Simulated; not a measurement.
# CuCl3Cs, PBE +U: a self-consistent calculation at fixed positions

Program: an electronic-structure code (development build), plane waves with its own PAW datasets. The cell is a known structure type with other elements put in, at an estimated volume. It was generated, and needn't be a real material.

## Input

Lengths are in Å, energies in eV and positions fractional. Keys for the starting density, mixing and convergence are left out.

```yaml
crystal:
  lattice:
    - [4.8952284, 0.0, 0.0]
    - [0.0, 4.8952284, 0.0]
    - [0.0, 0.0, 4.8952284]
  atoms:
    - { symbol: Cu, position: [0.0, 0.0, 0.0], spin: 1.0 }
    - { symbol: Cl, position: [0.5, 0.0, 0.0] }
    - { symbol: Cl, position: [0.0, 0.5, 0.0] }
    - { symbol: Cl, position: [0.0, 0.0, 0.5] }
    - { symbol: Cs, position: [0.5, 0.5, 0.5] }
kpoints:
  mp_grid: { grid: [4, 4, 4], shift: [0.0, 0.0, 0.0] }
magnetization:
  spin_polarized: true
scf:
  occupations: { method: fermi_dirac, width: 0.0132 }
hamiltonian:
  pseudopotentials: { kind: paw }
  xc: pbe
  hubbard:
    projectors: all-electron-ortho-atomic
    sites: [{ species: Cu, l: d, u_eff: 3.02 }]
basis:
  ecutwfc: 420
```

## Result

- Free energy: -15539.2087 eV per cell, -3107.8417 eV per atom (its zero depends on the PAW datasets)
- Energy extrapolated to zero smearing: -15539.2078 eV per cell
- Valence electrons: 49
- k-points at the start of the run: 10
- Spin: collinear
- Total spin moment of the cell: about 0.1 μB

Electrons near each atom are the smooth valence density's integral over a sphere (radii in Å: Cu 1.40, Cl 1.28, Cs 1.40). The spheres may overlap, only waves up to 11 Å⁻¹ are summed, and the values aren't ionic charges. The spin moments are the program's own, from other spheres that don't overlap.

| Atom | Electrons | Spin moment, μB |
|---|---|---|
| Cu 1 | 18.31 | 0.04 |
| Cl 2 | 6.22 | 0.01 |
| Cl 3 | 6.22 | 0.01 |
| Cl 4 | 6.22 | 0.01 |
| Cs 5 | 6.70 | 0.00 |

Eigenvalues of the Hubbard occupation matrices (spin up; spin down):

- Cu 1 3d: 0.91 0.91 1.00 1.00 1.00; 0.90 0.90 1.00 1.00 1.00

Long-wave Fourier components of the smooth valence density, as the integral over the cell of the density times exp(-iG·r), in electrons:

| h k l | d, Å | Re | Im |
|---|---|---|---|
| 0 0 1 | 4.895 | 16.5 | 0.00 |
| 0 1 0 | 4.895 | 16.5 | 0.00 |
| 1 0 0 | 4.895 | 16.5 | 0.00 |
| 0 1 1 | 3.461 | 14.9 | 0.00 |
| 0 1 -1 | 3.461 | 14.9 | 0.00 |
| 1 0 1 | 3.461 | 14.9 | 0.00 |
| 1 0 -1 | 3.461 | 14.9 | 0.00 |
| 1 1 0 | 3.461 | 14.9 | 0.00 |
| 1 -1 0 | 3.461 | 14.9 | 0.00 |
| 1 1 1 | 2.826 | 1.87 | 0.00 |
| 1 1 -1 | 2.826 | 1.87 | 0.00 |
| 1 -1 1 | 2.826 | 1.87 | 0.00 |
| 1 -1 -1 | 2.826 | 1.87 | 0.00 |
| 0 0 2 | 2.448 | 22.1 | 0.00 |

This state isn't known to be the ground state.
